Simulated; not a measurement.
# Ni2SnHf, a composed functional: a self-consistent calculation at fixed positions

Program: an electronic-structure code (development build), plane waves with its own PAW datasets. The cell is a known structure type with other elements put in, at an estimated volume. It was generated, and needn't be a real material.

## Input

Lengths are in Å, energies in eV and positions fractional. Keys for the starting density, mixing and convergence are left out.

```yaml
crystal:
  lattice:
    - [0.0, 3.118071, 3.118071]
    - [3.118071, 0.0, 3.118071]
    - [3.118071, 3.118071, 0.0]
  atoms:
    - { symbol: Ni, position: [0.25, 0.25, 0.25] }
    - { symbol: Ni, position: [0.75, 0.75, 0.75] }
    - { symbol: Sn, position: [0.0, 0.0, 0.0] }
    - { symbol: Hf, position: [0.5, 0.5, 0.5] }
kpoints:
  mp_grid: { grid: [3, 3, 3], shift: [0, 0, 0] }
magnetization:
  spin_polarized: false
scf:
  occupations: { method: gaussian, width: 0.0227 }
hamiltonian:
  pseudopotentials: { kind: paw }
  xc:
    exchange: pbe
    correlation: pbe
    exx: { coeff: 0.319, omega: 0.202 }
basis:
  ecutwfc: 420
```

## Result

The hybrid ran on the mesh above. Its free energy and density were then corrected to a 5×5×5 mesh, by adding the change that a PBE run showed between the two meshes.

- Free energy: -33427.8276 eV per cell, -8356.9569 eV per atom (its zero depends on the PAW datasets)
- Valence electrons: 76
- k-points at the start of the run: 4
- Spin: not polarised

Electrons near each atom are the smooth valence density's integral over a sphere (radii in Å: Ni 1.38, Sn 1.40, Hf 1.40). The spheres may overlap, only waves up to 11 Å⁻¹ are summed, and the values aren't ionic charges.

| Atom | Electrons |
|---|---|
| Ni 1 | 17.97 |
| Ni 2 | 17.97 |
| Sn 3 | 12.41 |
| Hf 4 | 23.90 |

Long-wave Fourier components of the smooth valence density, as its integral over the cell times exp(-iG·r), in electrons:

| h k l | d, Å | Re | Im |
|---|---|---|---|
| 0 0 1 | 3.600 | -9.88 | 0.00 |
| 0 1 0 | 3.600 | -9.88 | 0.00 |
| 1 0 0 | 3.600 | -9.88 | 0.00 |
| 1 1 1 | 3.600 | -9.88 | 0.00 |
| 0 1 1 | 3.118 | -1.80 | 0.00 |
| 1 0 1 | 3.118 | -1.80 | 0.00 |
| 1 1 0 | 3.118 | -1.80 | 0.00 |
| 0 1 -1 | 2.205 | 42.1 | 0.00 |
| 1 0 -1 | 2.205 | 42.1 | 0.00 |
| 1 1 2 | 2.205 | 42.1 | 0.00 |
| 1 2 1 | 2.205 | 42.1 | 0.00 |
| 1 -1 0 | 2.205 | 42.1 | 0.00 |
| 2 1 1 | 2.205 | 42.1 | 0.00 |
| 0 1 2 | 1.880 | -6.44 | 0.00 |

This state isn't known to be the ground state.
